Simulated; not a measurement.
# Ba2CdWO6, PBE: a self-consistent calculation at fixed positions

Program: an electronic-structure code (development build), plane waves with its own PAW datasets. The cell is a known structure type with other elements put in, then strained and with its atoms displaced. It was generated, and needn't be a real material.

## Input

Lengths are in Å, energies in eV and positions fractional. Keys for the starting density, mixing and convergence are left out.

```yaml
crystal:
  lattice:
    - [0.011817, 5.793678, 0.091403]
    - [5.456474, 0.011817, -0.092557]
    - [2.805975, 2.831814, -4.35088]
  atoms:
    - { symbol: Ba, position: [0.717741, 0.242903, 0.537875] }
    - { symbol: Ba, position: [0.274457, 0.764818, 0.477565] }
    - { symbol: Cd, position: [0.985303, 0.009423, 0.982336] }
    - { symbol: W, position: [0.466003, 0.506684, 0.996035] }
    - { symbol: O, position: [0.223461, 0.253906, 0.034013] }
    - { symbol: O, position: [0.250611, 0.727834, 0.01371] }
    - { symbol: O, position: [0.76885, 0.725319, 0.996923] }
    - { symbol: O, position: [0.718457, 0.232131, 0.00259] }
    - { symbol: O, position: [0.290345, 0.266452, 0.451798] }
    - { symbol: O, position: [0.761618, 0.721832, 0.523251] }
kpoints:
  mp_grid: { grid: [4, 4, 4], shift: [0.5, 0.0, 0.0] }
magnetization:
  spin_polarized: false
scf:
  occupations: { method: fermi_dirac }
  lower_state_search: "off"
hamiltonian:
  pseudopotentials: { kind: paw }
  xc: pbe
basis:
  ecutwfc: 420
```

## Result

- Free energy: -33948.7871 eV per cell, -3394.8787 eV per atom (its zero depends on the PAW datasets)
- Energy extrapolated to zero smearing: -33948.7870 eV per cell
- Valence electrons: 90
- k-points at the start of the run: 32
- Spin: not polarised

Electrons near each atom are the smooth valence density's integral over a sphere (radii in Å: Ba 1.40, Cd 1.40, W 1.40, O 0.95). The spheres may overlap, only waves up to 11 Å⁻¹ are summed, and the values aren't ionic charges.

| Atom | Electrons |
|---|---|
| Ba 1 | 7.43 |
| Ba 2 | 7.43 |
| Cd 3 | 19.37 |
| W 4 | 13.48 |
| O 5 | 5.79 |
| O 6 | 5.87 |
| O 7 | 5.72 |
| O 8 | 5.75 |
| O 9 | 5.70 |
| O 10 | 5.65 |

Long-wave Fourier components of the smooth valence density, as its integral over the cell times exp(-iG·r), in electrons:

| h k l | d, Å | Re | Im |
|---|---|---|---|
| 1 0 0 | 4.893 | 3.81 | -0.35 |
| 1 0 1 | 4.750 | 3.61 | 1.22 |
| 0 1 1 | 4.692 | 5.01 | 0.85 |
| 0 1 0 | 4.552 | 4.66 | -0.75 |
| 0 0 1 | 4.347 | 25.3 | 0.20 |
| 1 1 1 | 3.981 | 24.2 | 5.88 |
| 1 -1 0 | 3.961 | 23.9 | 1.94 |
| 1 -1 -1 | 2.998 | 17.8 | 5.53 |
| 1 1 2 | 2.939 | 17.4 | 5.99 |
| 1 1 0 | 2.932 | 17.6 | 3.93 |
| 2 0 1 | 2.896 | 16.5 | 3.88 |
| 1 -1 1 | 2.862 | 16.9 | 5.77 |
| 0 2 1 | 2.727 | 16.6 | -1.70 |
| 1 0 -1 | 2.626 | 12.1 | -1.71 |

This state isn't known to be the ground state.
